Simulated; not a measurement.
# SnCoTe4Cu2, r2SCAN: a self-consistent calculation at fixed positions

Program: an electronic-structure code (development build), plane waves with its own PAW datasets. The cell is a known structure type with other elements put in, at an estimated volume. It was generated, and needn't be a real material.

## Input

Lengths are in Å, energies in eV and positions fractional. Keys for the starting density, mixing and convergence are left out.

```yaml
crystal:
  lattice:
    - [0.0, 5.937697, 0.0]
    - [5.937697, 0.0, 0.0]
    - [2.968849, 2.968849, -5.936487]
  atoms:
    - { symbol: Sn, position: [0.5, 0.5, 0.0] }
    - { symbol: Co, position: [0.0, 0.0, 0.0] }
    - { symbol: Te, position: [0.3753, 0.3753, 0.7336] }
    - { symbol: Te, position: [0.6247, 0.1089, 0.2664] }
    - { symbol: Te, position: [0.8911, 0.8911, 0.7336] }
    - { symbol: Te, position: [0.1089, 0.6247, 0.2664] }
    - { symbol: Cu, position: [0.75, 0.25, 0.5] }
    - { symbol: Cu, position: [0.25, 0.75, 0.5] }
kpoints:
  mp_grid: { grid: [4, 4, 3], shift: [0.0, 0.0, 0.0] }
magnetization:
  spin_polarized: false
scf:
  occupations: { method: tetrahedron }
  lower_state_search: "off"
hamiltonian:
  pseudopotentials: { kind: paw }
  xc: r2scan
basis:
  ecutwfc: 500
```

## Result

- Free energy: -52411.6023 eV per cell, -6551.4503 eV per atom (its zero depends on the PAW datasets)
- Valence electrons: 133
- k-points at the start of the run: 17
- Spin: not polarised

Electrons near each atom are the smooth valence density's integral over a sphere (radii in Å: Sn 1.40, Co 1.39, Te 1.40, Cu 1.40). The spheres may overlap, only waves up to 11 Å⁻¹ are summed, and the values aren't ionic charges.

| Atom | Electrons |
|---|---|
| Sn 1 | 12.47 |
| Co 2 | 16.57 |
| Te 3 | 14.27 |
| Te 4 | 14.27 |
| Te 5 | 14.27 |
| Te 6 | 14.27 |
| Cu 7 | 18.79 |
| Cu 8 | 18.79 |

Long-wave Fourier components of the smooth valence density, as its integral over the cell times exp(-iG·r), in electrons:

| h k l | d, Å | Re | Im |
|---|---|---|---|
| 0 0 1 | 5.936 | -13.4 | 0.00 |
| 0 1 0 | 5.311 | 5.72 | 0.00 |
| 0 1 1 | 5.311 | 5.72 | 0.00 |
| 1 0 0 | 5.311 | 5.72 | 0.00 |
| 1 0 1 | 5.311 | 5.72 | 0.00 |
| 1 -1 0 | 4.199 | -8.20 | 0.00 |
| 1 1 1 | 4.199 | -8.19 | 0.00 |
| 1 1 0 | 3.428 | 53.2 | 41.4 |
| 1 -1 1 | 3.428 | 53.2 | 41.4 |
| 1 -1 -1 | 3.428 | 53.2 | -41.4 |
| 1 1 2 | 3.428 | 53.2 | -41.4 |
| 0 1 -1 | 3.293 | 2.86 | 0.00 |
| 1 0 -1 | 3.293 | 2.86 | 0.00 |
| 0 1 2 | 3.293 | 2.87 | 0.01 |

This state isn't known to be the ground state.
